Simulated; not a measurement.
# Cu2Ag2Se2, PBE with spin-orbit coupling: a self-consistent calculation at fixed positions

Program: an electronic-structure code (development build), plane waves with its own PAW datasets. The cell matches entry 9008069 of the Crystallography Open Database, at 0.982 times its volume per atom.

## Input

Lengths are in Å, energies in eV and positions fractional. Keys for the starting density, mixing and convergence are left out.

```yaml
crystal:
  lattice:
    - [4.080707, 0.0, 0.0]
    - [0.0, 4.045914, 0.0]
    - [0.0, 0.0, 6.272659]
  atoms:
    - { symbol: Cu, position: [0.25, 0.75, 0.105], spin: 1, spin_axis: [0.0, 0.0, 1.0] }
    - { symbol: Cu, position: [0.75, 0.25, 0.895], spin: 1, spin_axis: [0.0, 0.0, 1.0] }
    - { symbol: Ag, position: [0.25, 0.25, 0.449] }
    - { symbol: Ag, position: [0.75, 0.75, 0.551] }
    - { symbol: Se, position: [0.25, 0.25, 0.873] }
    - { symbol: Se, position: [0.75, 0.75, 0.127] }
kpoints:
  mp_grid: { grid: [5, 5, 3], shift: [0.5, 0.0, 0.0] }
magnetization:
  noncollinear: true
  spin_orbit: true
scf:
  occupations: { method: fermi_dirac }
hamiltonian:
  pseudopotentials: { kind: paw_fr }
  xc: pbe
basis:
  ecutwfc: 420
```

## Result

- Free energy: -39371.6019 eV per cell, -6561.9337 eV per atom (its zero depends on the PAW datasets)
- Energy extrapolated to zero smearing: -39371.5670 eV per cell
- Valence electrons: 108
- k-points at the start of the run: 18
- Spin: spinor wavefunctions, with every site's spin moment under 0.01 μB

Electrons near each atom are the smooth valence density's integral over a sphere (radii in Å: Cu 1.40, Ag 1.40, Se 1.40). The spheres may overlap, only waves up to 11 Å⁻¹ are summed, and the values aren't ionic charges.

| Atom | Electrons |
|---|---|
| Cu 1 | 19.43 |
| Cu 2 | 19.43 |
| Ag 3 | 17.92 |
| Ag 4 | 17.92 |
| Se 5 | 15.74 |
| Se 6 | 15.74 |

Long-wave Fourier components of the smooth valence density, as the integral over the cell of the density times exp(-iG·r), in electrons:

| h k l | d, Å | Re | Im |
|---|---|---|---|
| 0 0 1 | 6.273 | 15.6 | 0.00 |
| 1 0 1 | 3.421 | -10.6 | 0.00 |
| 1 0 -1 | 3.421 | 10.6 | 0.00 |
| 0 1 1 | 3.400 | 26.9 | 0.00 |
| 0 1 -1 | 3.400 | -26.9 | 0.00 |
| 0 0 2 | 3.136 | 27.7 | 0.00 |
| 1 1 0 | 2.873 | -17.0 | 0.00 |
| 1 -1 0 | 2.873 | 17.0 | 0.00 |
| 1 1 1 | 2.612 | 29.1 | 0.00 |
| 1 1 -1 | 2.612 | 29.1 | 0.00 |
| 1 -1 1 | 2.612 | -29.1 | 0.00 |
| 1 -1 -1 | 2.612 | -29.1 | 0.00 |
| 1 0 2 | 2.487 | 6.31 | 0.00 |
| 1 0 -2 | 2.487 | -6.31 | 0.00 |

This state isn't known to be the ground state.
